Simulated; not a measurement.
# MoCl, r2SCAN: a self-consistent calculation at fixed positions

Program: an electronic-structure code (development build), plane waves with its own PAW datasets. The cell is a known structure type with other elements put in, then strained and with its atoms displaced. It was generated, and needn't be a real material.

## Input

Lengths are in Å, energies in eV and positions fractional. Keys for the starting density, mixing and convergence are left out.

```yaml
crystal:
  lattice:
    - [3.318357, -0.066293, -0.021616]
    - [-0.066293, 3.328581, 0.108333]
    - [-0.021616, 0.108333, 3.524444]
  atoms:
    - { symbol: Mo, position: [0.043969, 0.032611, 0.998361] }
    - { symbol: Cl, position: [0.518585, 0.484095, 0.511599] }
kpoints:
  mp_grid: { grid: [5, 5, 5], shift: [0.5, 0.5, 0.0] }
magnetization:
  spin_polarized: false
scf:
  occupations: { method: methfessel_paxton, width: 0.051 }
  lower_state_search: "off"
hamiltonian:
  pseudopotentials: { kind: paw }
  xc: r2scan
basis:
  ecutwfc: 500
```

## Result

- Free energy: -6048.5019 eV per cell, -3024.2510 eV per atom (its zero depends on the PAW datasets)
- Energy extrapolated to zero smearing: -6048.5018 eV per cell
- Valence electrons: 21
- k-points at the start of the run: 63
- Spin: not polarised

Electrons near each atom are the smooth valence density's integral over a sphere (radii in Å: Mo 1.40, Cl 1.28). The spheres may overlap, only waves up to 11 Å⁻¹ are summed, and the values aren't ionic charges.

| Atom | Electrons |
|---|---|
| Mo 1 | 12.22 |
| Cl 2 | 6.21 |

Long-wave Fourier components of the smooth valence density, as its integral over the cell times exp(-iG·r), in electrons:

| h k l | d, Å | Re | Im |
|---|---|---|---|
| 0 0 1 | 3.519 | 4.79 | 0.40 |
| 0 1 0 | 3.322 | 4.36 | -2.12 |
| 1 0 0 | 3.316 | 4.25 | -1.86 |
| 0 1 1 | 2.495 | 8.57 | -1.12 |
| 1 0 -1 | 2.426 | 8.10 | -1.80 |
| 1 0 1 | 2.401 | 7.95 | -1.98 |
| 1 -1 0 | 2.394 | 8.02 | -0.90 |
| 0 1 -1 | 2.343 | 7.73 | -0.85 |
| 1 1 0 | 2.302 | 6.96 | -2.61 |
| 1 -1 -1 | 2.030 | 3.04 | -0.16 |
| 1 1 1 | 1.959 | 2.48 | -1.81 |
| 1 -1 1 | 1.933 | 2.93 | 0.11 |
| 1 1 -1 | 1.895 | 2.36 | -1.93 |
| 0 0 2 | 1.759 | 4.35 | -0.04 |

This state isn't known to be the ground state.
